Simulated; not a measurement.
# Zn2Ag2, PBE: a self-consistent calculation at fixed positions

Program: an electronic-structure code (development build), plane waves with its own PAW datasets. The cell is a known structure type with other elements put in, at an estimated volume. It was generated, and needn't be a real material.

## Input

Lengths are in Å, energies in eV and positions fractional. Keys for the starting density, mixing and convergence are left out.

```yaml
crystal:
  lattice:
    - [4.370984, 0.0, 0.0]
    - [0.0, 4.370984, 0.0]
    - [0.0, 0.0, 3.567149]
  atoms:
    - { symbol: Zn, position: [0.0, 0.5, 0.5] }
    - { symbol: Zn, position: [0.5, 0.0, 0.5] }
    - { symbol: Ag, position: [0.0, 0.0, 0.0] }
    - { symbol: Ag, position: [0.5, 0.5, 0.0] }
kpoints:
  mp_grid: { grid: [4, 4, 5], shift: [0.5, 0.5, 0.5] }
magnetization:
  spin_polarized: false
scf:
  occupations: { method: fermi_dirac }
  lower_state_search: "off"
hamiltonian:
  pseudopotentials: { kind: paw }
  xc: pbe
basis:
  ecutwfc: 420
```

## Result

- Free energy: -21819.2266 eV per cell, -5454.8067 eV per atom (its zero depends on the PAW datasets)
- Energy extrapolated to zero smearing: -21819.1914 eV per cell
- Valence electrons: 62
- k-points at the start of the run: 9
- Spin: not polarised

Electrons near each atom are the smooth valence density's integral over a sphere (radii in Å: Zn 1.40, Ag 1.40). The spheres may overlap, only waves up to 11 Å⁻¹ are summed, and the values aren't ionic charges.

| Atom | Electrons |
|---|---|
| Zn 1 | 11.20 |
| Zn 2 | 11.20 |
| Ag 3 | 17.99 |
| Ag 4 | 17.99 |

Long-wave Fourier components of the smooth valence density, as its integral over the cell times exp(-iG·r), in electrons:

| h k l | d, Å | Re | Im |
|---|---|---|---|
| 0 0 1 | 3.567 | 9.83 | 0.00 |
| 1 1 0 | 3.091 | 8.66 | 0.00 |
| 1 -1 0 | 3.091 | 8.66 | 0.00 |
| 1 1 1 | 2.336 | 34.4 | 0.00 |
| 1 1 -1 | 2.336 | 34.4 | 0.00 |
| 1 -1 1 | 2.336 | 34.4 | 0.00 |
| 1 -1 -1 | 2.336 | 34.4 | 0.00 |
| 0 2 0 | 2.186 | 32.3 | 0.00 |
| 2 0 0 | 2.186 | 32.3 | 0.00 |
| 0 2 1 | 1.863 | 3.05 | 0.00 |
| 0 2 -1 | 1.863 | 3.05 | 0.00 |
| 2 0 1 | 1.863 | 3.05 | 0.00 |
| 2 0 -1 | 1.863 | 3.05 | 0.00 |
| 0 0 2 | 1.784 | 25.6 | 0.00 |

This state isn't known to be the ground state.
